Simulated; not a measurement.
# F6CrHg, PBE +U: a self-consistent calculation at fixed positions

Program: an electronic-structure code (development build), plane waves with its own PAW datasets. The cell is strained, with displaced atoms. It was generated, and needn't be a real material.

## Input

Lengths are in Å, energies in eV and positions fractional. Keys for the starting density, mixing and convergence are left out.

```yaml
crystal:
  lattice:
    - [5.286119, -0.000385, 0.002411]
    - [-2.643393, 4.584821, -0.001401]
    - [0.002458, -3.056624, 4.916633]
  atoms:
    - { symbol: F, position: [0.290704, 0.83899, 0.763123] }
    - { symbol: F, position: [0.923596, 0.184889, 0.793402] }
    - { symbol: F, position: [0.614229, 0.526897, 0.765855] }
    - { symbol: F, position: [0.773977, 0.171853, 0.220595] }
    - { symbol: F, position: [0.061958, 0.824939, 0.195335] }
    - { symbol: F, position: [0.366479, 0.442544, 0.195172] }
    - { symbol: Cr, position: [0.014044, 0.005808, 0.97153], spin: 3.0 }
    - { symbol: Hg, position: [0.515448, 0.982186, 0.48239] }
kpoints:
  mp_grid: { grid: [4, 5, 4], shift: [0.5, 0.5, 0.0] }
magnetization:
  spin_polarized: true
  magnetic_field: -42.11
scf:
  occupations: { method: fermi_dirac }
hamiltonian:
  pseudopotentials: { kind: paw }
  xc: pbe
  hubbard: { projectors: atomic, sites: [{ species: Cr, l: d, u_eff: 2.31 }] }
basis:
  ecutwfc: 420
```

## Result

- Free energy: -22037.5864 eV per cell, -2754.6983 eV per atom (its zero depends on the PAW datasets)
- Energy extrapolated to zero smearing: -22037.5295 eV per cell
- Valence electrons: 76
- k-points at the start of the run: 40
- Spin: collinear
- Total spin moment of the cell: about -2.0 μB

Electrons near each atom are the smooth valence density's integral over a sphere (radii in Å: F 0.96, Cr 1.40, Hg 1.40). The spheres may overlap, only waves up to 11 Å⁻¹ are summed, and the values aren't ionic charges. The spin moments are the program's own, from other spheres that don't overlap.

| Atom | Electrons | Spin moment, μB |
|---|---|---|
| F 1 | 6.61 | 0.09 |
| F 2 | 6.67 | 0.06 |
| F 3 | 6.62 | 0.09 |
| F 4 | 6.61 | 0.08 |
| F 5 | 6.61 | 0.09 |
| F 6 | 6.68 | 0.05 |
| Cr 7 | 13.53 | -2.03 |
| Hg 8 | 18.33 | 0.08 |

Eigenvalues of the Hubbard occupation matrices (spin up; spin down):

- Cr 7 3d: 0.16 0.17 0.21 0.34 0.40; 0.46 0.51 0.69 0.95 0.96

Long-wave Fourier components of the smooth valence density, as its integral over the cell times exp(-iG·r), in electrons:

| h k l | d, Å | Re | Im |
|---|---|---|---|
| 0 0 1 | 4.917 | 3.49 | 0.78 |
| 0 1 -1 | 4.378 | -1.91 | -2.67 |
| 1 0 0 | 4.374 | -2.78 | 0.66 |
| 1 -1 0 | 4.373 | -4.35 | 4.13 |
| 0 1 0 | 3.893 | 24.5 | -0.24 |
| 1 -1 1 | 3.892 | 25.5 | -1.18 |
| 1 0 -1 | 3.889 | 27.2 | -2.94 |
| 0 1 -2 | 2.873 | 18.5 | -4.98 |
| 1 0 1 | 2.873 | 21.0 | -2.37 |
| 1 -1 -1 | 2.871 | 21.2 | -3.59 |
| 1 -2 1 | 2.646 | 1.24 | -1.36 |
| 1 1 -1 | 2.646 | 3.77 | -2.52 |
| 2 -1 0 | 2.643 | 8.19 | -3.57 |
| 1 -1 2 | 2.481 | -4.45 | -0.32 |

This state isn't known to be the ground state.
